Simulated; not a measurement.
# ZnWO6Sr2, r2SCAN with spin-orbit coupling: a self-consistent calculation at fixed positions

Program: an electronic-structure code (development build), plane waves with its own PAW datasets. The cell is strained, with displaced atoms. It was generated, and needn't be a real material.

## Input

Lengths are in Å, energies in eV and positions fractional. Keys for the starting density, mixing and convergence are left out.

```yaml
crystal:
  lattice:
    - [0.011771, 4.030125, 3.99746]
    - [4.002774, -0.023774, 4.033005]
    - [4.007246, 4.070142, -0.028246]
  atoms:
    - { symbol: Zn, position: [0.490374, 0.501588, 0.497081] }
    - { symbol: W, position: [0.986033, 0.983279, 0.053202] }
    - { symbol: O, position: [0.746576, 0.281782, 0.29286] }
    - { symbol: O, position: [0.26883, 0.713628, 0.303208] }
    - { symbol: O, position: [0.275557, 0.722799, 0.730038] }
    - { symbol: O, position: [0.736016, 0.255624, 0.727768] }
    - { symbol: O, position: [0.270962, 0.277028, 0.740373] }
    - { symbol: O, position: [0.701406, 0.723169, 0.295055] }
    - { symbol: Sr, position: [0.251425, 0.244601, 0.234862] }
    - { symbol: Sr, position: [0.749033, 0.759643, 0.730351] }
kpoints:
  mp_grid: { grid: [4, 4, 4], shift: [0.0, 0.0, 0.5] }
magnetization:
  noncollinear: true
  spin_orbit: true
scf:
  occupations: { method: methfessel_paxton, width: 0.0224 }
hamiltonian:
  pseudopotentials: { kind: paw_fr }
  xc: r2scan
basis:
  ecutwfc: 500
```

## Result

- Free energy: -24209.6253 eV per cell, -2420.9625 eV per atom (its zero depends on the PAW datasets)
- Energy extrapolated to zero smearing: -24209.6253 eV per cell
- Valence electrons: 82
- k-points at the start of the run: 32
- Spin: spinor wavefunctions, with every site's spin moment under 0.01 μB

Electrons near each atom are the smooth valence density's integral over a sphere (radii in Å: Zn 1.40, W 1.40, O 0.95, Sr 1.40). The spheres may overlap, only waves up to 11 Å⁻¹ are summed, and the values aren't ionic charges.

| Atom | Electrons |
|---|---|
| Zn 1 | 14.62 |
| W 2 | 11.87 |
| O 3 | 5.73 |
| O 4 | 5.75 |
| O 5 | 5.65 |
| O 6 | 5.61 |
| O 7 | 5.66 |
| O 8 | 5.70 |
| Sr 9 | 8.00 |
| Sr 10 | 7.99 |

Long-wave Fourier components of the smooth valence density, as its integral over the cell times exp(-iG·r), in electrons:

| h k l | d, Å | Re | Im |
|---|---|---|---|
| 0 0 1 | 4.681 | -7.09 | -2.73 |
| 0 1 0 | 4.674 | -4.48 | 0.98 |
| 1 1 1 | 4.638 | -7.93 | -1.49 |
| 1 0 0 | 4.620 | -4.41 | 0.10 |
| 1 0 1 | 4.062 | 17.1 | -3.48 |
| 1 1 0 | 4.029 | 17.3 | 1.58 |
| 0 1 1 | 3.999 | 17.3 | -3.54 |
| 0 1 -1 | 2.883 | 15.5 | -0.41 |
| 1 1 2 | 2.855 | 15.8 | 0.86 |
| 1 -1 0 | 2.844 | 15.3 | 2.75 |
| 1 2 1 | 2.841 | 16.3 | 3.18 |
| 2 1 1 | 2.838 | 15.4 | -0.64 |
| 1 0 -1 | 2.836 | 15.1 | 1.24 |
| 1 0 2 | 2.457 | -1.62 | -4.01 |

This state isn't known to be the ground state.
